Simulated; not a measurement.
# Sn2ZnNa6, a composed functional: a self-consistent calculation at fixed positions

Program: an electronic-structure code (development build), plane waves with its own PAW datasets. The cell is strained, with displaced atoms. It was generated, and needn't be a real material.

## Input

Lengths are in Å, energies in eV and positions fractional. Keys for the starting density, mixing and convergence are left out.

```yaml
crystal:
  lattice:
    - [-0.109697, 5.435005, -0.117655]
    - [5.173331, -2.818485, -0.114563]
    - [1.645988, 0.172064, -9.62971]
  atoms:
    - { symbol: Sn, position: [0.139494, 0.279633, 0.750123] }
    - { symbol: Sn, position: [0.862514, 0.699877, 0.255957] }
    - { symbol: Zn, position: [0.001712, 0.999117, 0.001404] }
    - { symbol: Na, position: [0.47759, 0.941565, 0.726568] }
    - { symbol: Na, position: [0.536681, 0.062945, 0.276324] }
    - { symbol: Na, position: [0.293238, 0.58691, 0.07831] }
    - { symbol: Na, position: [0.703327, 0.410856, 0.926254] }
    - { symbol: Na, position: [0.179313, 0.354649, 0.411026] }
    - { symbol: Na, position: [0.82006, 0.64891, 0.593552] }
kpoints:
  mp_grid: { grid: [4, 4, 2], shift: [0.0, 0.0, 0.5] }
magnetization:
  spin_polarized: false
scf:
  occupations: { method: fermi_dirac, width: 0.0576 }
  lower_state_search: "off"
hamiltonian:
  pseudopotentials: { kind: paw }
  xc: { exchange: { slater: 0.74, pbe: 0.26 }, correlation: vwn5 }
basis:
  ecutwfc: 420
```

## Result

- Free energy: -23989.9003 eV per cell, -2665.5445 eV per atom (its zero depends on the PAW datasets)
- Energy extrapolated to zero smearing: -23989.8897 eV per cell
- Valence electrons: 94
- k-points at the start of the run: 16
- Spin: not polarised

Electrons near each atom are the smooth valence density's integral over a sphere (radii in Å: Sn 1.40, Zn 1.40, Na 1.40). The spheres may overlap, only waves up to 11 Å⁻¹ are summed, and the values aren't ionic charges.

| Atom | Electrons |
|---|---|
| Sn 1 | 12.29 |
| Sn 2 | 12.27 |
| Zn 3 | 11.16 |
| Na 4 | 8.25 |
| Na 5 | 8.25 |
| Na 6 | 8.25 |
| Na 7 | 8.25 |
| Na 8 | 8.23 |
| Na 9 | 8.22 |

Long-wave Fourier components of the smooth valence density, as its integral over the cell times exp(-iG·r), in electrons:

| h k l | d, Å | Re | Im |
|---|---|---|---|
| 0 0 1 | 9.561 | 9.20 | -0.08 |
| 0 1 0 | 5.012 | -3.50 | -0.50 |
| 1 -1 0 | 4.870 | 11.2 | -0.55 |
| 0 1 1 | 4.864 | 17.5 | 1.17 |
| 0 0 2 | 4.781 | -11.6 | 0.51 |
| 1 0 0 | 4.681 | 11.7 | 0.44 |
| 1 -1 -1 | 4.447 | 9.04 | -1.63 |
| 1 0 1 | 4.444 | 7.98 | -0.68 |
| 1 -1 1 | 4.240 | -3.58 | 1.30 |
| 0 1 -1 | 4.109 | -7.63 | -1.81 |
| 1 0 -1 | 3.999 | -1.73 | -0.10 |
| 0 1 2 | 3.874 | 8.58 | 0.10 |
| 1 0 2 | 3.592 | 9.83 | -0.63 |
| 1 -1 -2 | 3.517 | 11.0 | 0.38 |

This state isn't known to be the ground state.
